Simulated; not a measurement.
# Sn2ZnNa6, r2SCAN: a self-consistent calculation at fixed positions

Program: an electronic-structure code (development build), plane waves with its own PAW datasets. The cell is strained, with displaced atoms. It was generated, and needn't be a real material.

## Input

Lengths are in Å, energies in eV and positions fractional. Keys for the starting density, mixing and convergence are left out.

```yaml
crystal:
  lattice:
    - [-0.014222, 5.443029, -0.026838]
    - [5.063313, -2.734606, 0.000401]
    - [1.336236, 0.04183, -9.338674]
  atoms:
    - { symbol: Sn, position: [0.113121, 0.307257, 0.750035] }
    - { symbol: Sn, position: [0.786573, 0.688697, 0.262414] }
    - { symbol: Zn, position: [0.023608, 0.024604, 0.983893] }
    - { symbol: Na, position: [0.413109, 0.914574, 0.746727] }
    - { symbol: Na, position: [0.544348, 0.110642, 0.233185] }
    - { symbol: Na, position: [0.276719, 0.58988, 0.058997] }
    - { symbol: Na, position: [0.68752, 0.439429, 0.926078] }
    - { symbol: Na, position: [0.193167, 0.391406, 0.362681] }
    - { symbol: Na, position: [0.843256, 0.689589, 0.625896] }
kpoints:
  mp_grid: { grid: [4, 4, 2], shift: [0.0, 0.0, 0.0] }
magnetization:
  spin_polarized: false
scf:
  occupations: { method: methfessel_paxton, width: 0.0437 }
  lower_state_search: "off"
hamiltonian:
  pseudopotentials: { kind: paw }
  xc: r2scan
basis:
  ecutwfc: 500
```

## Result

- Free energy: -24335.7562 eV per cell, -2703.9729 eV per atom (its zero depends on the PAW datasets)
- Energy extrapolated to zero smearing: -24335.7563 eV per cell
- Valence electrons: 94
- k-points at the start of the run: 20
- Spin: not polarised

Electrons near each atom are the smooth valence density's integral over a sphere (radii in Å: Sn 1.40, Zn 1.40, Na 1.40). The spheres may overlap, only waves up to 11 Å⁻¹ are summed, and the values aren't ionic charges.

| Atom | Electrons |
|---|---|
| Sn 1 | 12.32 |
| Sn 2 | 12.23 |
| Zn 3 | 11.15 |
| Na 4 | 8.26 |
| Na 5 | 8.27 |
| Na 6 | 8.28 |
| Na 7 | 8.29 |
| Na 8 | 8.24 |
| Na 9 | 8.20 |

Long-wave Fourier components of the smooth valence density, as its integral over the cell times exp(-iG·r), in electrons:

| h k l | d, Å | Re | Im |
|---|---|---|---|
| 0 0 1 | 9.335 | 15.2 | 1.51 |
| 0 1 0 | 5.003 | -8.17 | 0.88 |
| 1 -1 0 | 4.795 | 12.5 | 1.31 |
| 1 0 0 | 4.768 | 9.92 | -1.06 |
| 0 1 1 | 4.701 | 10.4 | 0.11 |
| 0 0 2 | 4.667 | -18.3 | 2.72 |
| 1 0 1 | 4.386 | 8.48 | 5.06 |
| 1 -1 -1 | 4.374 | 4.94 | 2.04 |
| 0 1 -1 | 4.167 | -1.23 | -6.91 |
| 1 -1 1 | 4.164 | -1.77 | -2.61 |
| 1 0 -1 | 4.119 | -6.88 | -9.80 |
| 0 1 2 | 3.689 | 10.8 | -2.68 |
| 1 0 2 | 3.472 | 11.1 | -1.62 |
| 1 -1 -2 | 3.450 | 11.5 | -5.57 |

This state isn't known to be the ground state.
